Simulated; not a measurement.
# Li4Pb2PdRh, PBE: a self-consistent calculation at fixed positions

Program: an electronic-structure code (development build), plane waves with its own PAW datasets. The cell is a crystal's, with a point defect. It was generated, and needn't be a real material.

## Input

Lengths are in Å, energies in eV and positions fractional. Keys for the starting density, mixing and convergence are left out.

```yaml
crystal:
  lattice:
    - [-6.428501, 3.326805, 3.52936]
    - [3.138466, 0.049128, 3.328662]
    - [3.203994, 3.322693, -0.0164]
  atoms:
    - { symbol: Li, position: [0.124316, 0.360207, 0.392403] }
    - { symbol: Li, position: [0.621734, 0.860939, 0.880999] }
    - { symbol: Pb, position: [0.001938, 0.993, 0.988265] }
    - { symbol: Pb, position: [0.502009, 0.512714, 0.511833] }
    - { symbol: Pd, position: [0.361701, 0.11676, 0.111267] }
    - { symbol: Rh, position: [0.871647, 0.627902, 0.629346] }
    - { symbol: Li, position: [0.261405, 0.754306, 0.748796] }
    - { symbol: Li, position: [0.751246, 0.249336, 0.241028] }
kpoints:
  mp_grid: { grid: [3, 5, 5], shift: [0.5, 0.0, 0.0] }
magnetization:
  spin_polarized: false
scf:
  occupations: { method: fermi_dirac }
  lower_state_search: "off"
hamiltonian:
  pseudopotentials: { kind: paw }
  xc: pbe
basis:
  ecutwfc: 420
```

## Result

- Free energy: -38010.0613 eV per cell, -4751.2577 eV per atom (its zero depends on the PAW datasets)
- Energy extrapolated to zero smearing: -38010.0050 eV per cell
- Valence electrons: 75
- k-points at the start of the run: 38
- Spin: not polarised

Electrons near each atom are the smooth valence density's integral over a sphere (radii in Å: Li 1.40, Pb 1.40, Pd 1.40, Rh 1.40). The spheres may overlap, only waves up to 11 Å⁻¹ are summed, and the values aren't ionic charges.

| Atom | Electrons |
|---|---|
| Li 1 | 2.69 |
| Li 2 | 2.71 |
| Pb 3 | 12.12 |
| Pb 4 | 12.12 |
| Pd 5 | 17.25 |
| Rh 6 | 16.09 |
| Li 7 | 2.70 |
| Li 8 | 2.67 |

Long-wave Fourier components of the smooth valence density, as its integral over the cell times exp(-iG·r), in electrons:

| h k l | d, Å | Re | Im |
|---|---|---|---|
| 1 0 0 | 7.725 | -0.11 | -1.43 |
| 0 0 1 | 3.983 | 1.75 | 2.00 |
| 0 1 0 | 3.982 | 1.44 | 1.19 |
| 2 0 0 | 3.863 | 11.7 | 22.0 |
| 1 -1 -1 | 3.862 | -0.41 | -4.43 |
| 1 0 -1 | 3.825 | 14.5 | -22.1 |
| 0 1 1 | 3.796 | 15.3 | -22.4 |
| 1 -1 0 | 3.723 | 15.2 | -21.7 |
| 1 1 0 | 3.381 | -7.59 | -2.88 |
| 1 0 1 | 3.311 | -7.50 | -2.06 |
| 2 -1 -1 | 3.191 | -7.68 | -1.87 |
| 1 1 1 | 3.082 | -2.08 | 0.36 |
| 2 0 -1 | 3.054 | -0.74 | -0.55 |
| 2 -1 0 | 2.952 | -0.90 | -0.81 |

This state isn't known to be the ground state.
